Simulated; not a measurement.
# Ga2Ge2Li2, PBEsol: a self-consistent calculation at fixed positions

Program: an electronic-structure code (development build), plane waves with its own PAW datasets. The cell matches entry 1534280 of the Crystallography Open Database, at 1.017 times its volume per atom.

## Input

Lengths are in Å, energies in eV and positions fractional. Keys for the starting density, mixing and convergence are left out.

```yaml
crystal:
  lattice:
    - [4.198581, 0.0, 0.0]
    - [-2.099291, 3.636082, 0.0]
    - [0.0, 0.0, 6.821312]
  atoms:
    - { symbol: Ga, position: [0.3333, 0.6667, 0.059] }
    - { symbol: Ga, position: [0.6666, 0.3333, 0.559] }
    - { symbol: Ge, position: [0.3333, 0.6667, 0.444] }
    - { symbol: Ge, position: [0.6666, 0.3333, 0.944] }
    - { symbol: Li, position: [0.0, 0.0, 0.247] }
    - { symbol: Li, position: [0.0, 0.0, 0.747] }
kpoints:
  mp_grid: { grid: [5, 5, 3], shift: [0.0, 0.0, 0.0] }
magnetization:
  spin_polarized: false
scf:
  occupations: { method: fermi_dirac }
  lower_state_search: "off"
hamiltonian:
  pseudopotentials: { kind: paw }
  xc: pbesol
basis:
  ecutwfc: 420
```

## Result

- Free energy: -16401.0311 eV per cell, -2733.5052 eV per atom (its zero depends on the PAW datasets)
- Energy extrapolated to zero smearing: -16401.0157 eV per cell
- Valence electrons: 60
- k-points at the start of the run: 24
- Spin: not polarised

Electrons near each atom are the smooth valence density's integral over a sphere (radii in Å: Ga 1.40, Ge 1.40, Li 1.40). The spheres may overlap, only waves up to 11 Å⁻¹ are summed, and the values aren't ionic charges.

| Atom | Electrons |
|---|---|
| Ga 1 | 12.24 |
| Ga 2 | 12.24 |
| Ge 3 | 13.13 |
| Ge 4 | 13.13 |
| Li 5 | 2.68 |
| Li 6 | 2.68 |

Long-wave Fourier components of the smooth valence density, as its integral over the cell times exp(-iG·r), in electrons:

| h k l | d, Å | Re | Im |
|---|---|---|---|
| 0 1 0 | 3.636 | -16.7 | 0.00 |
| 1 0 0 | 3.636 | -16.7 | -0.01 |
| 1 -1 0 | 3.636 | -16.7 | -0.01 |
| 0 0 2 | 3.411 | 26.2 | 0.19 |
| 0 1 1 | 3.209 | 11.9 | -1.17 |
| 0 1 -1 | 3.209 | -11.9 | -1.17 |
| 1 0 1 | 3.209 | -11.9 | 1.17 |
| 1 0 -1 | 3.209 | 11.9 | 1.18 |
| 1 -1 1 | 3.209 | 11.9 | -1.17 |
| 1 -1 -1 | 3.209 | -11.9 | -1.18 |
| 0 1 2 | 2.488 | -15.8 | -0.20 |
| 0 1 -2 | 2.488 | -15.8 | 0.20 |
| 1 0 2 | 2.488 | -15.8 | -0.20 |
| 1 0 -2 | 2.488 | -15.8 | 0.20 |

This state isn't known to be the ground state.
